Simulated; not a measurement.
# Dy4Ag2, r2SCAN: a self-consistent calculation at fixed positions

Program: an electronic-structure code (development build), plane waves with its own PAW datasets. The cell is a known structure type with other elements put in, at an estimated volume. It was generated, and needn't be a real material.

## Input

Lengths are in Å, energies in eV and positions fractional. Keys for the starting density, mixing and convergence are left out.

```yaml
crystal:
  lattice:
    - [2.562487, 4.438357, 0.0]
    - [-2.562487, 4.438357, 0.0]
    - [0.0, 0.0, 6.431112]
  atoms:
    - { symbol: Dy, position: [0.0, 0.0, 0.0] }
    - { symbol: Dy, position: [0.0, 0.0, 0.5] }
    - { symbol: Dy, position: [0.3333, 0.3334, 0.75] }
    - { symbol: Dy, position: [0.6666, 0.6667, 0.25] }
    - { symbol: Ag, position: [0.3333, 0.3334, 0.25] }
    - { symbol: Ag, position: [0.6666, 0.6667, 0.75] }
kpoints:
  mp_grid: { grid: [4, 4, 3], shift: [0.0, 0.0, 0.5] }
magnetization:
  spin_polarized: false
scf:
  occupations: { method: fermi_dirac }
  lower_state_search: standard
hamiltonian:
  pseudopotentials: { kind: paw }
  xc: r2scan
basis:
  ecutwfc: 500
```

## Result

- Free energy: -57662.4314 eV per cell, -9610.4052 eV per atom (its zero depends on the PAW datasets)
- Energy extrapolated to zero smearing: -57661.8152 eV per cell
- Valence electrons: 118
- k-points at the start of the run: 26 (the crystal's symmetry wasn't imposed)
- Spin: not polarised

Electrons near each atom are the smooth valence density's integral over a sphere (radii in Å: Dy 1.40, Ag 1.40). The spheres may overlap, only waves up to 11 Å⁻¹ are summed, and the values aren't ionic charges.

| Atom | Electrons |
|---|---|
| Dy 1 | 17.93 |
| Dy 2 | 17.93 |
| Dy 3 | 17.91 |
| Dy 4 | 17.91 |
| Ag 5 | 18.21 |
| Ag 6 | 18.21 |

Long-wave Fourier components of the smooth valence density, as its integral over the cell times exp(-iG·r), in electrons:

| h k l | d, Å | Re | Im |
|---|---|---|---|
| 0 1 0 | 4.438 | 0.08 | 0.01 |
| 1 0 0 | 4.438 | 0.08 | -0.01 |
| 1 1 0 | 4.438 | 0.09 | 0.00 |
| 0 1 1 | 3.653 | -0.12 | 0.00 |
| 0 1 -1 | 3.653 | 0.12 | 0.00 |
| 1 0 1 | 3.653 | -0.12 | 0.00 |
| 1 0 -1 | 3.653 | 0.12 | 0.00 |
| 1 1 1 | 3.653 | 0.12 | 0.00 |
| 1 1 -1 | 3.653 | -0.12 | 0.00 |
| 0 0 2 | 3.216 | -26.7 | 0.00 |
| 0 1 2 | 2.604 | 45.1 | -0.01 |
| 0 1 -2 | 2.604 | 45.1 | -0.01 |
| 1 0 2 | 2.604 | 45.1 | 0.01 |
| 1 0 -2 | 2.604 | 45.1 | 0.01 |

This state isn't known to be the ground state.
